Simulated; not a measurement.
# O8Ca4Mn2, a composed functional: a self-consistent calculation at fixed positions

Program: an electronic-structure code (development build), plane waves with its own PAW datasets. The cell is a known structure type with other elements put in, at an estimated volume. It was generated, and needn't be a real material.

## Input

Lengths are in Å, energies in eV and positions fractional. Keys for the starting density, mixing and convergence are left out.

```yaml
crystal:
  lattice:
    - [0.0, 4.7649068, 4.7649068]
    - [4.7649068, 0.0, 4.7649068]
    - [4.7649068, 4.7649068, 0.0]
  atoms:
    - { symbol: O, position: [0.2639, 0.2639, 0.2639] }
    - { symbol: O, position: [0.2917, 0.7361, 0.7361] }
    - { symbol: O, position: [0.2639, 0.2639, 0.7083] }
    - { symbol: O, position: [0.7361, 0.2917, 0.7361] }
    - { symbol: O, position: [0.7083, 0.2639, 0.2639] }
    - { symbol: O, position: [0.7361, 0.7361, 0.7361] }
    - { symbol: O, position: [0.2639, 0.7083, 0.2639] }
    - { symbol: O, position: [0.7361, 0.7361, 0.2917] }
    - { symbol: Ca, position: [0.5, 0.5, 0.5] }
    - { symbol: Ca, position: [0.0, 0.5, 0.5] }
    - { symbol: Ca, position: [0.5, 0.5, 0.0] }
    - { symbol: Ca, position: [0.5, 0.0, 0.5] }
    - { symbol: Mn, position: [0.125, 0.125, 0.125] }
    - { symbol: Mn, position: [0.875, 0.875, 0.875] }
kpoints:
  mp_grid: { grid: [3, 3, 3], shift: [0.0, 0.0, 0.0] }
magnetization:
  spin_polarized: false
scf:
  occupations: { method: fermi_dirac }
  lower_state_search: "off"
hamiltonian:
  pseudopotentials: { kind: paw }
  xc:
    exchange: { pbe: { weight: 1.0, kappa: 0.547, mu: 0.2065 } }
    correlation: { pbe: { weight: 1.0, beta: 0.0892 } }
basis:
  ecutwfc: 420
```

## Result

- Free energy: -19515.9143 eV per cell, -1393.9939 eV per atom (its zero depends on the PAW datasets)
- Energy extrapolated to zero smearing: -19515.5433 eV per cell
- Valence electrons: 118
- k-points at the start of the run: 4
- Spin: not polarised

Electrons near each atom are the smooth valence density's integral over a sphere (radii in Å: O 0.95, Ca 1.40, Mn 1.40). The spheres may overlap, only waves up to 11 Å⁻¹ are summed, and the values aren't ionic charges.

| Atom | Electrons |
|---|---|
| O 1 | 5.53 |
| O 2 | 5.53 |
| O 3 | 5.53 |
| O 4 | 5.53 |
| O 5 | 5.53 |
| O 6 | 5.53 |
| O 7 | 5.53 |
| O 8 | 5.53 |
| Ca 9 | 8.85 |
| Ca 10 | 8.85 |
| Ca 11 | 8.85 |
| Ca 12 | 8.85 |
| Mn 13 | 13.64 |
| Mn 14 | 13.64 |

Long-wave Fourier components of the smooth valence density, as its integral over the cell times exp(-iG·r), in electrons:

| h k l | d, Å | Re | Im |
|---|---|---|---|
| 0 0 1 | 5.502 | -3.62 | 0.00 |
| 0 1 0 | 5.502 | -3.62 | 0.00 |
| 1 0 0 | 5.502 | -3.62 | 0.00 |
| 1 1 1 | 5.502 | 3.62 | 0.00 |
| 1 2 1 | 3.369 | -22.7 | 0.00 |
| 2 1 1 | 3.369 | -22.7 | 0.00 |
| 0 1 -1 | 3.369 | 22.7 | 0.00 |
| 1 0 -1 | 3.369 | 22.7 | 0.00 |
| 1 1 2 | 3.369 | -22.7 | 0.00 |
| 1 -1 0 | 3.369 | 22.7 | 0.00 |
| 0 1 2 | 2.873 | -23.5 | 0.00 |
| 0 2 1 | 2.873 | -23.5 | 0.00 |
| 1 0 2 | 2.873 | -23.5 | 0.00 |
| 1 1 -1 | 2.873 | 23.5 | 0.00 |

This state isn't known to be the ground state.
